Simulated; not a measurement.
# S4As4Rh4, PBEsol: a self-consistent calculation at fixed positions

Program: an electronic-structure code (development build), plane waves with its own PAW datasets. The cell is a known structure type with other elements put in, then strained and with its atoms displaced. It was generated, and needn't be a real material.

## Input

Lengths are in Å, energies in eV and positions fractional. Keys for the starting density, mixing and convergence are left out.

```yaml
crystal:
  lattice:
    - [5.859771, 0.060879, -0.068553]
    - [0.060879, 5.987454, -0.076174]
    - [-0.068553, -0.076174, 5.838065]
  atoms:
    - { symbol: S, position: [0.652991, 0.651895, 0.639397] }
    - { symbol: S, position: [0.854883, 0.35865, 0.14532] }
    - { symbol: S, position: [0.145906, 0.854375, 0.359855] }
    - { symbol: S, position: [0.358893, 0.138789, 0.861231] }
    - { symbol: As, position: [0.406121, 0.416434, 0.411571] }
    - { symbol: As, position: [0.095582, 0.589304, 0.91817] }
    - { symbol: As, position: [0.909113, 0.08508, 0.590065] }
    - { symbol: As, position: [0.583337, 0.905854, 0.087294] }
    - { symbol: Rh, position: [0.997567, 0.003897, 0.003793] }
    - { symbol: Rh, position: [0.507294, 0.000743, 0.505225] }
    - { symbol: Rh, position: [0.49542, 0.496466, 0.00417] }
    - { symbol: Rh, position: [0.993684, 0.504738, 0.497581] }
kpoints:
  mp_grid: { grid: [3, 3, 3], shift: [0.0, 0.5, 0.0] }
magnetization:
  spin_polarized: false
scf:
  occupations: { method: fermi_dirac, width: 0.0892 }
  lower_state_search: "off"
hamiltonian:
  pseudopotentials: { kind: paw }
  xc: pbesol
basis:
  ecutwfc: 420
```

## Result

- Free energy: -48152.3740 eV per cell, -4012.6978 eV per atom (its zero depends on the PAW datasets)
- Energy extrapolated to zero smearing: -48152.3681 eV per cell
- Valence electrons: 152
- k-points at the start of the run: 14
- Spin: not polarised

Electrons near each atom are the smooth valence density's integral over a sphere (radii in Å: S 1.32, As 1.40, Rh 1.40). The spheres may overlap, only waves up to 11 Å⁻¹ are summed, and the values aren't ionic charges.

| Atom | Electrons |
|---|---|
| S 1 | 5.44 |
| S 2 | 5.46 |
| S 3 | 5.42 |
| S 4 | 5.45 |
| As 5 | 14.06 |
| As 6 | 14.08 |
| As 7 | 14.10 |
| As 8 | 14.10 |
| Rh 9 | 16.40 |
| Rh 10 | 16.46 |
| Rh 11 | 16.44 |
| Rh 12 | 16.46 |

Long-wave Fourier components of the smooth valence density, as the integral over the cell of the density times exp(-iG·r), in electrons:

| h k l | d, Å | Re | Im |
|---|---|---|---|
| 0 1 0 | 5.985 | -0.07 | 1.04 |
| 1 0 0 | 5.858 | -0.31 | 0.22 |
| 0 0 1 | 5.835 | 0.30 | -0.90 |
| 0 1 -1 | 4.232 | -0.47 | 11.0 |
| 1 1 0 | 4.229 | 0.10 | 15.0 |
| 1 0 -1 | 4.183 | 0.14 | -15.1 |
| 1 -1 0 | 4.145 | -0.16 | 15.2 |
| 0 1 1 | 4.126 | 0.07 | 14.5 |
| 1 0 1 | 4.087 | -1.10 | 11.0 |
| 1 1 -1 | 3.482 | 19.0 | -0.38 |
| 1 -1 1 | 3.381 | 17.3 | -0.24 |
| 1 -1 -1 | 3.377 | 17.3 | 1.65 |
| 1 1 1 | 3.369 | 17.5 | -0.54 |
| 0 2 0 | 2.993 | 58.0 | -0.60 |

This state isn't known to be the ground state.
